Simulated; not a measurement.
# ThN, PBE: a self-consistent calculation at fixed positions

Program: an electronic-structure code (development build), plane waves with its own PAW datasets. The cell matches entry 1537672 of the Crystallography Open Database, at 1.022 times its volume per atom.

## Input

Lengths are in Å, energies in eV and positions fractional. Keys for the starting density, mixing and convergence are left out.

```yaml
crystal:
  lattice:
    - [0.0, 2.598271, 2.598271]
    - [2.598271, 0.0, 2.598271]
    - [2.598271, 2.598271, 0.0]
  atoms:
    - { symbol: Th, position: [0.5, 0.5, 0.5] }
    - { symbol: "N", position: [0.0, 0.0, 0.0] }
kpoints:
  mp_grid: { grid: [6, 6, 6], shift: [0.0, 0.0, 0.0] }
magnetization:
  spin_polarized: false
scf:
  occupations: { method: fermi_dirac }
  lower_state_search: "off"
hamiltonian:
  pseudopotentials: { kind: paw }
  xc: pbe
basis:
  ecutwfc: 420
```

## Result

- Free energy: -13620.8109 eV per cell, -6810.4055 eV per atom (its zero depends on the PAW datasets)
- Energy extrapolated to zero smearing: -13620.8031 eV per cell
- Valence electrons: 17
- k-points at the start of the run: 16
- Spin: not polarised

Electrons near each atom are the smooth valence density's integral over a sphere (radii in Å: Th 1.40, N 1.02). The spheres may overlap, only waves up to 11 Å⁻¹ are summed, and the values aren't ionic charges.

| Atom | Electrons |
|---|---|
| Th 1 | 8.64 |
| N 2 | 4.82 |

Long-wave Fourier components of the smooth valence density, as its integral over the cell times exp(-iG·r), in electrons:

| h k l | d, Å | Re | Im |
|---|---|---|---|
| 0 1 0 | 3.000 | -0.38 | 0.00 |
| 1 0 0 | 3.000 | -0.38 | 0.00 |
| 1 1 1 | 3.000 | -0.38 | 0.00 |
| 0 0 1 | 3.000 | -0.38 | 0.00 |
| 0 1 1 | 2.598 | 5.78 | 0.00 |
| 1 0 1 | 2.598 | 5.78 | 0.00 |
| 1 1 0 | 2.598 | 5.78 | 0.00 |
| 1 -1 0 | 1.837 | 2.29 | 0.00 |
| 0 1 -1 | 1.837 | 2.29 | 0.00 |
| 1 0 -1 | 1.837 | 2.29 | 0.00 |
| 1 2 1 | 1.837 | 2.29 | 0.00 |
| 2 1 1 | 1.837 | 2.29 | 0.00 |
| 1 1 2 | 1.837 | 2.29 | 0.00 |
| 0 2 1 | 1.567 | 1.16 | 0.00 |

This state isn't known to be the ground state.
